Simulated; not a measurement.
# Lu2I2O2, a composed functional: a self-consistent calculation at fixed positions

Program: an electronic-structure code (development build), plane waves with its own PAW datasets. The cell is strained, with displaced atoms. It was generated, and needn't be a real material.

## Input

Lengths are in Å, energies in eV and positions fractional. Keys for the starting density, mixing and convergence are left out.

```yaml
crystal:
  lattice:
    - [3.850399, -0.067695, -0.002635]
    - [-0.067695, 3.707966, -0.087364]
    - [-0.006274, -0.208058, 8.723726]
  atoms:
    - { symbol: Lu, position: [0.751242, 0.738735, 0.378286] }
    - { symbol: Lu, position: [0.251855, 0.255333, 0.610432] }
    - { symbol: I, position: [0.247176, 0.251951, 0.174508] }
    - { symbol: I, position: [0.75279, 0.761466, 0.817683] }
    - { symbol: O, position: [0.745038, 0.249364, 0.498245] }
    - { symbol: O, position: [0.252512, 0.754242, 0.501995] }
kpoints:
  mp_grid: { grid: [5, 5, 2], shift: [0.5, 0.0, 0.5] }
magnetization:
  spin_polarized: false
scf:
  occupations: { method: gaussian, width: 0.0635 }
  lower_state_search: "off"
hamiltonian:
  pseudopotentials: { kind: paw }
  xc: { exchange: { b88: 0.14, pbe: 0.86 }, correlation: lyp }
basis:
  ecutwfc: 420
```

## Result

- Free energy: -45622.5454 eV per cell, -7603.7576 eV per atom (its zero depends on the PAW datasets)
- Energy extrapolated to zero smearing: -45622.5454 eV per cell
- Valence electrons: 96
- k-points at the start of the run: 25
- Spin: not polarised

Electrons near each atom are the smooth valence density's integral over a sphere (radii in Å: Lu 1.40, I 1.40, O 0.95). The spheres may overlap, only waves up to 11 Å⁻¹ are summed, and the values aren't ionic charges.

| Atom | Electrons |
|---|---|
| Lu 1 | 23.17 |
| Lu 2 | 23.29 |
| I 3 | 15.22 |
| I 4 | 15.22 |
| O 5 | 5.87 |
| O 6 | 5.88 |

Long-wave Fourier components of the smooth valence density, as its integral over the cell times exp(-iG·r), in electrons:

| h k l | d, Å | Re | Im |
|---|---|---|---|
| 0 0 1 | 8.716 | -33.0 | -0.87 |
| 0 0 2 | 4.358 | -0.91 | -0.48 |
| 1 0 0 | 3.849 | 0.12 | 0.00 |
| 0 1 0 | 3.703 | -1.15 | -0.07 |
| 1 0 -1 | 3.524 | -3.73 | 0.63 |
| 1 0 1 | 3.517 | 4.68 | 0.15 |
| 0 1 -1 | 3.468 | -2.45 | -0.99 |
| 0 1 1 | 3.352 | 5.62 | 1.76 |
| 0 0 3 | 2.905 | -8.57 | 0.71 |
| 0 1 -2 | 2.890 | 48.1 | -3.10 |
| 1 0 -2 | 2.889 | 48.5 | -3.43 |
| 1 0 2 | 2.881 | -49.3 | -2.81 |
| 0 1 2 | 2.758 | -47.2 | -3.02 |
| 1 -1 0 | 2.718 | 42.2 | -0.30 |

This state isn't known to be the ground state.
